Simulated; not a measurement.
# SrFeO2, PBE: a self-consistent calculation at fixed positions

Program: an electronic-structure code (development build), plane waves with its own PAW datasets. The cell matches entry 4124111 of the Crystallography Open Database, at 1.005 times its volume per atom.

## Input

Lengths are in Å, energies in eV and positions fractional. Keys for the starting density, mixing and convergence are left out.

```yaml
crystal:
  lattice:
    - [3.99748, 0.0, 0.0]
    - [0.0, 3.99748, 0.0]
    - [0.0, 0.0, 3.480391]
  atoms:
    - { symbol: Sr, position: [0.5, 0.5, 0.5] }
    - { symbol: Fe, position: [0.0, 0.0, 0.0] }
    - { symbol: O, position: [0.5, 0.0, 0.0] }
    - { symbol: O, position: [0.0, 0.5, 0.0] }
kpoints:
  mp_grid: { grid: [5, 5, 5], shift: [0.0, 0.0, 0.5] }
magnetization:
  spin_polarized: false
scf:
  occupations: { method: fermi_dirac }
  lower_state_search: "off"
hamiltonian:
  pseudopotentials: { kind: paw }
  xc: pbe
basis:
  ecutwfc: 420
```

## Result

- Free energy: -9161.3755 eV per cell, -2290.3439 eV per atom (its zero depends on the PAW datasets)
- Energy extrapolated to zero smearing: -9161.2801 eV per cell
- Valence electrons: 38
- k-points at the start of the run: 18
- Spin: not polarised

Electrons near each atom are the smooth valence density's integral over a sphere (radii in Å: Sr 1.40, Fe 1.40, O 0.95). The spheres may overlap, only waves up to 11 Å⁻¹ are summed, and the values aren't ionic charges.

| Atom | Electrons |
|---|---|
| Sr 1 | 8.11 |
| Fe 2 | 15.84 |
| O 3 | 5.63 |
| O 4 | 5.63 |

Long-wave Fourier components of the smooth valence density, as its integral over the cell times exp(-iG·r), in electrons:

| h k l | d, Å | Re | Im |
|---|---|---|---|
| 0 1 0 | 3.998 | 6.77 | 0.00 |
| 1 0 0 | 3.998 | 6.77 | 0.00 |
| 0 0 1 | 3.480 | 16.5 | 0.00 |
| 1 1 0 | 2.827 | 6.73 | 0.00 |
| 1 -1 0 | 2.827 | 6.73 | 0.00 |
| 0 1 1 | 2.625 | 14.3 | 0.00 |
| 0 1 -1 | 2.625 | 14.3 | 0.00 |
| 1 0 1 | 2.625 | 14.3 | 0.00 |
| 1 0 -1 | 2.625 | 14.3 | 0.00 |
| 1 1 1 | 2.194 | -0.49 | 0.00 |
| 1 1 -1 | 2.194 | -0.49 | 0.00 |
| 1 -1 1 | 2.194 | -0.49 | 0.00 |
| 1 -1 -1 | 2.194 | -0.49 | 0.00 |
| 0 2 0 | 1.999 | 16.8 | 0.00 |

This state isn't known to be the ground state.
